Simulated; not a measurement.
# As2F2Zr4Be2S2, PBE: a self-consistent calculation at fixed positions

Program: an electronic-structure code (development build), plane waves with its own PAW datasets. The cell is a stack of two films. It was generated, and needn't be a real material.

## Input

Lengths are in Å, energies in eV and positions fractional. Keys for the starting density, mixing and convergence are left out.

```yaml
crystal:
  lattice:
    - [3.388677, 0.024338, -0.112711]
    - [1.715414, 2.932027, -0.062573]
    - [-0.610183, -0.038865, 18.904583]
  atoms:
    - { symbol: As, position: [0.003847, 0.541839, 0.037937] }
    - { symbol: As, position: [0.324861, 0.870246, 0.184385] }
    - { symbol: F, position: [0.668388, 0.212286, 0.11112] }
    - { symbol: F, position: [0.00138, 0.5375, 0.258665] }
    - { symbol: Zr, position: [0.854728, 0.268749, 0.931631] }
    - { symbol: Zr, position: [0.186379, 0.58853, 0.596834] }
    - { symbol: Zr, position: [0.847342, 0.281432, 0.464675] }
    - { symbol: Zr, position: [0.18597, 0.608928, 0.797662] }
    - { symbol: Be, position: [0.521828, 0.937406, 0.866315] }
    - { symbol: Be, position: [0.526606, 0.930849, 0.531383] }
    - { symbol: S, position: [0.181689, 0.603903, 0.366241] }
    - { symbol: S, position: [0.847697, 0.267069, 0.697108] }
kpoints:
  mp_grid: { grid: [6, 6, 1], shift: [0.0, 0.5, 0.0] }
magnetization:
  spin_polarized: false
scf:
  occupations: { method: fermi_dirac }
  lower_state_search: "off"
hamiltonian:
  pseudopotentials: { kind: paw }
  xc: pbe
basis:
  ecutwfc: 420
```

## Result

- Free energy: -30050.2687 eV per cell, -2504.1891 eV per atom (its zero depends on the PAW datasets)
- Energy extrapolated to zero smearing: -30050.1453 eV per cell
- Valence electrons: 108
- k-points at the start of the run: 18
- Spin: not polarised

Electrons near each atom are the smooth valence density's integral over a sphere (radii in Å: As 1.40, F 0.96, Zr 1.40, Be 1.31, S 1.32). The spheres may overlap, only waves up to 11 Å⁻¹ are summed, and the values aren't ionic charges.

| Atom | Electrons |
|---|---|
| As 1 | 14.04 |
| As 2 | 13.44 |
| F 3 | 6.66 |
| F 4 | 6.60 |
| Zr 5 | 10.52 |
| Zr 6 | 10.31 |
| Zr 7 | 10.30 |
| Zr 8 | 10.26 |
| Be 9 | 2.89 |
| Be 10 | 2.96 |
| S 11 | 5.23 |
| S 12 | 5.48 |

Long-wave Fourier components of the smooth valence density, as its integral over the cell times exp(-iG·r), in electrons:

| h k l | d, Å | Re | Im |
|---|---|---|---|
| 0 0 1 | 18.874 | 11.9 | -5.20 |
| 0 0 2 | 9.437 | 5.90 | -10.7 |
| 0 0 3 | 6.291 | -9.46 | -0.44 |
| 0 0 4 | 4.718 | 3.68 | 2.13 |
| 0 0 5 | 3.775 | 11.5 | -5.24 |
| 0 0 6 | 3.146 | -3.65 | 1.73 |
| 1 1 0 | 2.945 | 4.36 | 1.92 |
| 1 1 -1 | 2.937 | 2.45 | -7.51 |
| 0 1 0 | 2.920 | -19.0 | 0.51 |
| 1 0 0 | 2.909 | 20.6 | -5.53 |
| 1 0 -1 | 2.899 | 4.96 | 0.74 |
| 0 1 -1 | 2.887 | -5.09 | 4.61 |
| 1 1 1 | 2.885 | -14.0 | 3.50 |
| 0 1 1 | 2.884 | 3.07 | -4.85 |

This state isn't known to be the ground state.
